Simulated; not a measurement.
# YbMn6Si7, a composed functional: a self-consistent calculation at fixed positions

Program: an electronic-structure code (development build), plane waves with its own PAW datasets. The system is an isolated atom, molecule or cluster in a periodic box.

## Input

Lengths are in Å, energies in eV and positions fractional. Keys for the starting density, mixing and convergence are left out.

```yaml
crystal:
  lattice:
    - [13.175173, 0.0, 0.0]
    - [0.0, 14.65653, 0.0]
    - [0.0, 0.0, 14.679406]
  atoms:
    - { symbol: Yb, position: [0.46761391, 0.505223741, 0.505232173] }
    - { symbol: Mn, position: [0.510433529, 0.333505059, 0.618758597] }
    - { symbol: Si, position: [0.607247674, 0.45255234, 0.664426215] }
    - { symbol: Mn, position: [0.675586881, 0.511737541, 0.401862775] }
    - { symbol: Mn, position: [0.444089852, 0.486945588, 0.708830257] }
    - { symbol: Si, position: [0.57564521, 0.387982593, 0.357717625] }
    - { symbol: Si, position: [0.498744038, 0.291624202, 0.465006713] }
    - { symbol: Si, position: [0.589462951, 0.634393056, 0.343295113] }
    - { symbol: Mn, position: [0.492310928, 0.515907907, 0.291169743] }
    - { symbol: Si, position: [0.354957729, 0.618814878, 0.656095436] }
    - { symbol: Mn, position: [0.421619292, 0.67790634, 0.389966651] }
    - { symbol: Si, position: [0.440458075, 0.708375798, 0.547204791] }
    - { symbol: Si, position: [0.324413119, 0.551221078, 0.344862763] }
    - { symbol: Mn, position: [0.332180937, 0.326082272, 0.512986714] }
kpoints:
  mp_grid: { grid: [1, 1, 1], shift: [0.0, 0.0, 0.0] }
magnetization:
  spin_polarized: false
scf:
  occupations: { method: fermi_dirac }
  lower_state_search: "off"
hamiltonian:
  pseudopotentials: { kind: paw }
  xc: { exchange: { rpw86: 0.53, rpbe: 0.47 }, correlation: pbe }
basis:
  ecutwfc: 420
```

## Result

- Free energy: -41800.4171 eV per cell, -2985.7441 eV per atom (its zero depends on the PAW datasets)
- Energy extrapolated to zero smearing: -41799.6474 eV per cell
- Valence electrons: 142
- k-points at the start of the run: 1
- Spin: not polarised

Electrons near each atom are the smooth valence density's integral over a sphere (radii in Å: Yb 1.40, Mn 1.40, Si 1.40). The spheres may overlap, only waves up to 11 Å⁻¹ are summed, and the values aren't ionic charges.

| Atom | Electrons |
|---|---|
| Yb 1 | 21.99 |
| Mn 2 | 14.34 |
| Si 3 | 3.21 |
| Mn 4 | 14.26 |
| Mn 5 | 14.25 |
| Si 6 | 3.32 |
| Si 7 | 3.31 |
| Si 8 | 3.34 |
| Mn 9 | 14.42 |
| Si 10 | 3.09 |
| Mn 11 | 14.38 |
| Si 12 | 3.11 |
| Si 13 | 3.09 |
| Mn 14 | 14.00 |

Long-wave Fourier components of the smooth valence density, as its integral over the cell times exp(-iG·r), in electrons:

| h k l | d, Å | Re | Im |
|---|---|---|---|
| 0 0 1 | 14.679 | -97.8 | -8.46 |
| 0 1 0 | 14.656 | -105 | -7.27 |
| 1 0 0 | 13.175 | -113 | -17.7 |
| 0 1 1 | 10.372 | 88.2 | 16.6 |
| 0 1 -1 | 10.372 | 49.6 | 0.90 |
| 1 0 1 | 9.805 | 85.0 | 17.6 |
| 1 0 -1 | 9.805 | 67.5 | 10.5 |
| 1 1 0 | 9.798 | 83.9 | 11.2 |
| 1 -1 0 | 9.798 | 85.5 | 1.85 |
| 1 1 1 | 8.150 | -76.8 | -14.4 |
| 1 1 -1 | 8.150 | -24.3 | -3.57 |
| 1 -1 1 | 8.150 | -49.5 | -0.05 |
| 1 -1 -1 | 8.150 | -65.3 | 2.31 |
| 0 0 2 | 7.340 | 19.5 | 12.0 |

This state isn't known to be the ground state.
